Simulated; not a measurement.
# Li2Te, PBE: a self-consistent calculation at fixed positions

Program: an electronic-structure code (development build), plane waves with its own PAW datasets. The cell is strained, with displaced atoms. It was generated, and needn't be a real material.

## Input

Lengths are in Å, energies in eV and positions fractional. Keys for the starting density, mixing and convergence are left out.

```yaml
crystal:
  lattice:
    - [0.003124, 3.178119, 3.178091]
    - [3.35867, -0.044074, 3.225289]
    - [3.290766, 3.157414, 0.023829]
  atoms:
    - { symbol: Li, position: [0.277212, 0.233349, 0.201577] }
    - { symbol: Li, position: [0.798714, 0.722816, 0.767167] }
    - { symbol: Te, position: [0.038956, 0.007356, 0.986079] }
kpoints:
  mp_grid: { grid: [5, 5, 5], shift: [0.5, 0.0, 0.0] }
magnetization:
  spin_polarized: false
scf:
  occupations: { method: fermi_dirac }
  lower_state_search: "off"
hamiltonian:
  pseudopotentials: { kind: paw }
  xc: pbe
basis:
  ecutwfc: 420
```

## Result

- Free energy: -7392.3455 eV per cell, -2464.1152 eV per atom (its zero depends on the PAW datasets)
- Energy extrapolated to zero smearing: -7392.3455 eV per cell
- Valence electrons: 22
- k-points at the start of the run: 63
- Spin: not polarised

Electrons near each atom are the smooth valence density's integral over a sphere (radii in Å: Li 1.40, Te 1.40). The spheres may overlap, only waves up to 11 Å⁻¹ are summed, and the values aren't ionic charges.

| Atom | Electrons |
|---|---|
| Li 1 | 2.70 |
| Li 2 | 2.65 |
| Te 3 | 14.26 |

Long-wave Fourier components of the smooth valence density, as the integral over the cell of the density times exp(-iG·r), in electrons:

| h k l | d, Å | Re | Im |
|---|---|---|---|
| 0 1 0 | 3.793 | 11.2 | -0.55 |
| 1 1 1 | 3.725 | 9.96 | -2.28 |
| 1 0 0 | 3.720 | 11.1 | -2.77 |
| 0 0 1 | 3.690 | 11.9 | 1.05 |
| 0 1 1 | 3.322 | 6.59 | -0.48 |
| 1 0 1 | 3.189 | 6.21 | -1.05 |
| 1 1 0 | 3.189 | 5.75 | -2.48 |
| 1 2 1 | 2.326 | 10.0 | -1.34 |
| 1 -1 0 | 2.324 | 10.0 | -2.60 |
| 1 1 2 | 2.278 | 9.80 | -0.54 |
| 1 0 -1 | 2.276 | 9.62 | -3.34 |
| 0 1 -1 | 2.263 | 9.99 | -0.80 |
| 2 1 1 | 2.247 | 9.11 | -3.70 |
| 0 2 1 | 2.013 | 5.55 | -0.19 |

This state isn't known to be the ground state.
